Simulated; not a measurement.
# GdCl3, PBE: a self-consistent calculation at fixed positions

Program: an electronic-structure code (development build), plane waves with its own PAW datasets. The cell is a known structure type with other elements put in, then strained and with its atoms displaced. It was generated, and needn't be a real material.

## Input

Lengths are in Å, energies in eV and positions fractional. Keys for the starting density, mixing and convergence are left out.

```yaml
crystal:
  lattice:
    - [4.580074, 0.011995, -0.002799]
    - [0.011995, 4.698916, -0.006716]
    - [-0.002799, -0.006716, 4.681163]
  atoms:
    - { symbol: Gd, position: [0.981658, 0.01423, 0.989637] }
    - { symbol: Cl, position: [0.993446, 0.493428, 0.539974] }
    - { symbol: Cl, position: [0.517861, 0.004383, 0.501031] }
    - { symbol: Cl, position: [0.460521, 0.518549, 0.993985] }
kpoints:
  mp_grid: { grid: [4, 4, 4], shift: [0.0, 0.0, 0.0] }
magnetization:
  spin_polarized: false
scf:
  occupations: { method: fermi_dirac }
  lower_state_search: "off"
hamiltonian:
  pseudopotentials: { kind: paw }
  xc: pbe
basis:
  ecutwfc: 420
```

## Result

- Free energy: -12569.8077 eV per cell, -3142.4519 eV per atom (its zero depends on the PAW datasets)
- Energy extrapolated to zero smearing: -12569.3267 eV per cell
- Valence electrons: 39
- k-points at the start of the run: 36
- Spin: not polarised

Electrons near each atom are the smooth valence density's integral over a sphere (radii in Å: Gd 1.40, Cl 1.28). The spheres may overlap, only waves up to 11 Å⁻¹ are summed, and the values aren't ionic charges.

| Atom | Electrons |
|---|---|
| Gd 1 | 15.51 |
| Cl 2 | 6.13 |
| Cl 3 | 6.15 |
| Cl 4 | 6.14 |

Long-wave Fourier components of the smooth valence density, as the integral over the cell of the density times exp(-iG·r), in electrons:

| h k l | d, Å | Re | Im |
|---|---|---|---|
| 0 1 0 | 4.699 | 8.25 | -0.98 |
| 0 0 1 | 4.681 | 8.38 | 2.48 |
| 1 0 0 | 4.580 | 8.29 | 1.08 |
| 0 1 -1 | 3.321 | 7.05 | 0.11 |
| 0 1 1 | 3.312 | 7.23 | -0.63 |
| 1 1 0 | 3.288 | 7.32 | 1.05 |
| 1 0 -1 | 3.276 | 7.54 | -1.89 |
| 1 0 1 | 3.272 | 7.32 | 1.28 |
| 1 -1 0 | 3.271 | 6.80 | 4.07 |
| 1 1 -1 | 2.694 | 18.2 | 0.48 |
| 1 1 1 | 2.687 | 18.2 | 0.43 |
| 1 -1 1 | 2.683 | 17.7 | 2.68 |
| 1 -1 -1 | 2.680 | 18.0 | 2.77 |
| 0 2 0 | 2.349 | 14.7 | -1.92 |

This state isn't known to be the ground state. Spin polarisation was switched off, and a magnetic state may lie much lower.
